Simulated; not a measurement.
# Ni4O8H4, a composed functional: a self-consistent calculation at fixed positions

Program: an electronic-structure code (development build), plane waves with its own PAW datasets. The cell is a known structure type with other elements put in, at an estimated volume. It was generated, and needn't be a real material.

## Input

Lengths are in Å, energies in eV and positions fractional. Keys for the starting density, mixing and convergence are left out.

```yaml
crystal:
  lattice:
    - [10.492764, 0.0, 0.0]
    - [0.0, 2.824105, 0.0]
    - [0.0, 0.0, 4.479615]
  atoms:
    - { symbol: Ni, position: [0.14014, 0.25, 0.94986] }
    - { symbol: Ni, position: [0.35986, 0.75, 0.44986] }
    - { symbol: Ni, position: [0.64014, 0.25, 0.55014] }
    - { symbol: Ni, position: [0.85986, 0.75, 0.05014] }
    - { symbol: O, position: [0.81348, 0.25, 0.2989] }
    - { symbol: O, position: [0.68652, 0.75, 0.7989] }
    - { symbol: O, position: [0.31348, 0.25, 0.2011] }
    - { symbol: O, position: [0.18652, 0.75, 0.7011] }
    - { symbol: O, position: [0.92983, 0.25, 0.8053] }
    - { symbol: O, position: [0.57017, 0.75, 0.3053] }
    - { symbol: O, position: [0.42983, 0.25, 0.6947] }
    - { symbol: O, position: [0.07017, 0.75, 0.1947] }
    - { symbol: H, position: [0.895261, 0.25, 0.608292] }
    - { symbol: H, position: [0.604739, 0.75, 0.108292] }
    - { symbol: H, position: [0.395261, 0.25, 0.891708] }
    - { symbol: H, position: [0.104739, 0.75, 0.391708] }
kpoints:
  mp_grid: { grid: [2, 6, 4], shift: [0.5, 0.0, 0.5] }
magnetization:
  spin_polarized: false
scf:
  occupations: { method: fermi_dirac }
  lower_state_search: "off"
hamiltonian:
  pseudopotentials: { kind: paw }
  xc: { exchange: r2scan, correlation: pbe }
basis:
  ecutwfc: 500
```

## Result

- Free energy: -27986.1263 eV per cell, -1749.1329 eV per atom (its zero depends on the PAW datasets)
- Energy extrapolated to zero smearing: -27985.9470 eV per cell
- Valence electrons: 124
- k-points at the start of the run: 8
- Spin: not polarised

Electrons near each atom are the smooth valence density's integral over a sphere (radii in Å: Ni 1.38, O 0.95, H 0.66). The spheres may overlap, only waves up to 11 Å⁻¹ are summed, and the values aren't ionic charges.

| Atom | Electrons |
|---|---|
| Ni 1 | 18.27 |
| Ni 2 | 18.27 |
| Ni 3 | 18.27 |
| Ni 4 | 18.27 |
| O 5 | 5.68 |
| O 6 | 5.68 |
| O 7 | 5.68 |
| O 8 | 5.68 |
| O 9 | 5.91 |
| O 10 | 5.91 |
| O 11 | 5.91 |
| O 12 | 5.91 |
| H 13 | 1.11 |
| H 14 | 1.11 |
| H 15 | 1.11 |
| H 16 | 1.11 |

Long-wave Fourier components of the smooth valence density, as its integral over the cell times exp(-iG·r), in electrons:

| h k l | d, Å | Re | Im |
|---|---|---|---|
| 2 0 0 | 5.246 | -12.8 | 0.00 |
| 1 0 1 | 4.120 | 38.8 | 0.00 |
| 1 0 -1 | 4.120 | 38.8 | 0.00 |
| 2 0 1 | 3.407 | 14.9 | 0.00 |
| 2 0 -1 | 3.407 | -14.9 | 0.00 |
| 3 0 1 | 2.757 | -36.2 | 0.00 |
| 3 0 -1 | 2.757 | -36.2 | 0.00 |
| 4 0 0 | 2.623 | -51.6 | 0.00 |
| 2 1 0 | 2.487 | -23.1 | 0.00 |
| 2 -1 0 | 2.487 | 23.1 | 0.00 |
| 0 1 1 | 2.389 | 15.7 | 0.00 |
| 0 1 -1 | 2.389 | -15.7 | 0.00 |
| 1 1 1 | 2.329 | -37.0 | 0.00 |
| 1 1 -1 | 2.329 | -37.0 | 0.00 |

This state isn't known to be the ground state.
